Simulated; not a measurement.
# LaBi2O4I, PBE: a self-consistent calculation at fixed positions

Program: an electronic-structure code (development build), plane waves with its own PAW datasets. The cell is disordered. It was generated, and needn't be a real material.

## Input

Lengths are in Å, energies in eV and positions fractional. Keys for the starting density, mixing and convergence are left out.

```yaml
crystal:
  lattice:
    - [5.469475, -0.10555, -0.35044]
    - [-2.127261, 5.401141, -0.069192]
    - [-0.098435, -0.848895, 5.856246]
  atoms:
    - { symbol: La, position: [0.689278, 0.39986, 0.474689] }
    - { symbol: Bi, position: [0.725936, 0.032378, 0.88371] }
    - { symbol: Bi, position: [0.194116, 0.525274, 0.134577] }
    - { symbol: O, position: [0.857303, 0.725963, 0.083016] }
    - { symbol: O, position: [0.542018, 0.406593, 0.949166] }
    - { symbol: O, position: [0.634442, 0.890976, 0.262145] }
    - { symbol: O, position: [0.111924, 0.792733, 0.82806] }
    - { symbol: I, position: [0.061804, 0.021153, 0.50558] }
kpoints:
  mp_grid: { grid: [4, 4, 3], shift: [0.0, 0.5, 0.0] }
magnetization:
  spin_polarized: false
scf:
  occupations: { method: fermi_dirac }
  lower_state_search: "off"
hamiltonian:
  pseudopotentials: { kind: paw }
  xc: pbe
basis:
  ecutwfc: 420
```

## Result

- Free energy: -40817.3850 eV per cell, -5102.1731 eV per atom (its zero depends on the PAW datasets)
- Energy extrapolated to zero smearing: -40817.2739 eV per cell
- Valence electrons: 82
- k-points at the start of the run: 24
- Spin: not polarised

Electrons near each atom are the smooth valence density's integral over a sphere (radii in Å: La 1.40, Bi 1.40, O 0.95, I 1.40). The spheres may overlap, only waves up to 11 Å⁻¹ are summed, and the values aren't ionic charges.

| Atom | Electrons |
|---|---|
| La 1 | 8.06 |
| Bi 2 | 12.64 |
| Bi 3 | 12.64 |
| O 4 | 5.34 |
| O 5 | 5.37 |
| O 6 | 5.46 |
| O 7 | 5.36 |
| I 8 | 15.05 |

Long-wave Fourier components of the smooth valence density, as the integral over the cell of the density times exp(-iG·r), in electrons:

| h k l | d, Å | Re | Im |
|---|---|---|---|
| 0 0 1 | 5.801 | 7.36 | -3.32 |
| 0 1 0 | 5.273 | 8.14 | 4.39 |
| 1 0 0 | 5.013 | 11.0 | 8.07 |
| 1 -1 0 | 4.682 | 6.58 | 2.70 |
| 0 1 -1 | 4.315 | -15.9 | -3.50 |
| 1 0 -1 | 4.092 | -3.55 | 2.47 |
| 1 -1 1 | 3.697 | -2.71 | 10.6 |
| 1 -1 -1 | 3.592 | -18.1 | 11.0 |
| 0 1 1 | 3.588 | -6.78 | 17.9 |
| 1 0 1 | 3.551 | -11.2 | 4.32 |
| 1 1 0 | 3.072 | 10.8 | 15.4 |
| 1 1 -1 | 2.963 | -9.21 | 10.1 |
| 0 0 2 | 2.900 | 12.1 | 3.74 |
| 1 -2 0 | 2.847 | 7.27 | 7.69 |

This state isn't known to be the ground state.
